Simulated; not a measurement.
# GeRu, a composed functional: a self-consistent calculation at fixed positions

Program: an electronic-structure code (development build), plane waves with its own PAW datasets. The cell is a known structure type with other elements put in, at an estimated volume. It was generated, and needn't be a real material.

## Input

Lengths are in Å, energies in eV and positions fractional. Keys for the starting density, mixing and convergence are left out.

```yaml
crystal:
  lattice:
    - [0.0, 2.54270945, 2.54270945]
    - [2.54270945, 0.0, 2.54270945]
    - [2.54270945, 2.54270945, 0.0]
  atoms:
    - { symbol: Ge, position: [0.0, 0.0, 0.0] }
    - { symbol: Ru, position: [0.5, 0.5, 0.5] }
kpoints:
  mp_grid: { grid: [6, 6, 6], shift: [0.0, 0.0, 0.0] }
magnetization:
  spin_polarized: false
scf:
  occupations: { method: gaussian, width: 0.0121 }
  lower_state_search: "off"
hamiltonian:
  pseudopotentials: { kind: paw }
  xc: { exchange: r2scan, correlation: pbesol }
basis:
  ecutwfc: 500
```

## Result

- Free energy: -10206.0367 eV per cell, -5103.0183 eV per atom (its zero depends on the PAW datasets)
- Energy extrapolated to zero smearing: -10206.0364 eV per cell
- Valence electrons: 30
- k-points at the start of the run: 16
- Spin: not polarised

Electrons near each atom are the smooth valence density's integral over a sphere (radii in Å: Ge 1.40, Ru 1.40). The spheres may overlap, only waves up to 11 Å⁻¹ are summed, and the values aren't ionic charges.

| Atom | Electrons |
|---|---|
| Ge 1 | 13.19 |
| Ru 2 | 15.25 |

Long-wave Fourier components of the smooth valence density, as the integral over the cell of the density times exp(-iG·r), in electrons:

| h k l | d, Å | Re | Im |
|---|---|---|---|
| 0 1 1 | 2.543 | 16.8 | 0.00 |
| 1 0 1 | 2.543 | 16.8 | 0.00 |
| 1 1 0 | 2.543 | 16.8 | 0.00 |
| 0 1 -1 | 1.798 | 11.5 | 0.00 |
| 1 0 -1 | 1.798 | 11.5 | 0.00 |
| 1 1 2 | 1.798 | 11.5 | 0.00 |
| 1 2 1 | 1.798 | 11.5 | 0.00 |
| 1 -1 0 | 1.798 | 11.5 | 0.00 |
| 2 1 1 | 1.798 | 11.5 | 0.00 |
| 0 1 2 | 1.533 | 2.44 | 0.00 |
| 0 2 1 | 1.533 | 2.44 | 0.00 |
| 1 0 2 | 1.533 | 2.44 | 0.00 |
| 1 1 -1 | 1.533 | 2.44 | 0.00 |
| 1 2 0 | 1.533 | 2.44 | 0.00 |

This state isn't known to be the ground state.
